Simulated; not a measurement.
# AgCd2AuSbSe, a composed functional: a self-consistent calculation at fixed positions

Program: an electronic-structure code (development build), plane waves with its own PAW datasets. The cell is a stack of two films. It was generated, and needn't be a real material.

## Input

Lengths are in Å, energies in eV and positions fractional. Keys for the starting density, mixing and convergence are left out.

```yaml
crystal:
  lattice:
    - [4.519743, -0.000555, -0.000256]
    - [2.260351, -3.91402, 0.000248]
    - [-0.000453, -0.000767, 7.981691]
  atoms:
    - { symbol: Ag, position: [0.828811, 0.390393, 0.225083] }
    - { symbol: Cd, position: [0.139178, 0.732126, 0.339507] }
    - { symbol: Cd, position: [0.539897, 0.029836, 0.08881] }
    - { symbol: Au, position: [0.547461, 0.961276, 0.482338] }
    - { symbol: Sb, position: [0.192877, 0.976195, 0.837205] }
    - { symbol: Se, position: [0.85555, 0.680003, 0.679497] }
kpoints:
  mp_grid: { grid: [5, 5, 3], shift: [0.0, 0.0, 0.0] }
magnetization:
  spin_polarized: false
scf:
  occupations: { method: fermi_dirac }
  lower_state_search: "off"
hamiltonian:
  pseudopotentials: { kind: paw }
  xc: { exchange: { rpw86: 0.43, rpbe: 0.57 }, correlation: pbesol }
basis:
  ecutwfc: 420
```

## Result

- Free energy: -49419.4003 eV per cell, -8236.5667 eV per atom (its zero depends on the PAW datasets)
- Energy extrapolated to zero smearing: -49419.3634 eV per cell
- Valence electrons: 109
- k-points at the start of the run: 38
- Spin: not polarised

Electrons near each atom are the smooth valence density's integral over a sphere (radii in Å: Ag 1.40, Cd 1.40, Au 1.40, Sb 1.40, Se 1.40). The spheres may overlap, only waves up to 11 Å⁻¹ are summed, and the values aren't ionic charges.

| Atom | Electrons |
|---|---|
| Ag 1 | 18.14 |
| Cd 2 | 18.88 |
| Cd 3 | 18.83 |
| Au 4 | 18.25 |
| Sb 5 | 13.00 |
| Se 6 | 15.57 |

Long-wave Fourier components of the smooth valence density, as its integral over the cell times exp(-iG·r), in electrons:

| h k l | d, Å | Re | Im |
|---|---|---|---|
| 0 0 1 | 7.982 | -8.12 | -20.1 |
| 0 0 2 | 3.991 | -13.0 | -1.61 |
| 1 1 0 | 3.914 | -21.6 | -2.40 |
| 0 1 0 | 3.914 | 21.0 | 19.5 |
| 1 0 0 | 3.914 | -0.13 | 8.97 |
| 1 1 -1 | 3.515 | 0.26 | 0.21 |
| 1 1 1 | 3.515 | 8.13 | -18.0 |
| 0 1 1 | 3.514 | -2.35 | -11.8 |
| 1 0 -1 | 3.514 | -9.35 | -5.68 |
| 0 1 -1 | 3.514 | 14.5 | -25.3 |
| 1 0 1 | 3.514 | -0.55 | 2.32 |
| 1 1 -2 | 2.795 | -18.2 | -14.7 |
| 1 1 2 | 2.795 | -16.2 | 38.6 |
| 0 1 2 | 2.795 | 13.9 | 0.10 |

This state isn't known to be the ground state.
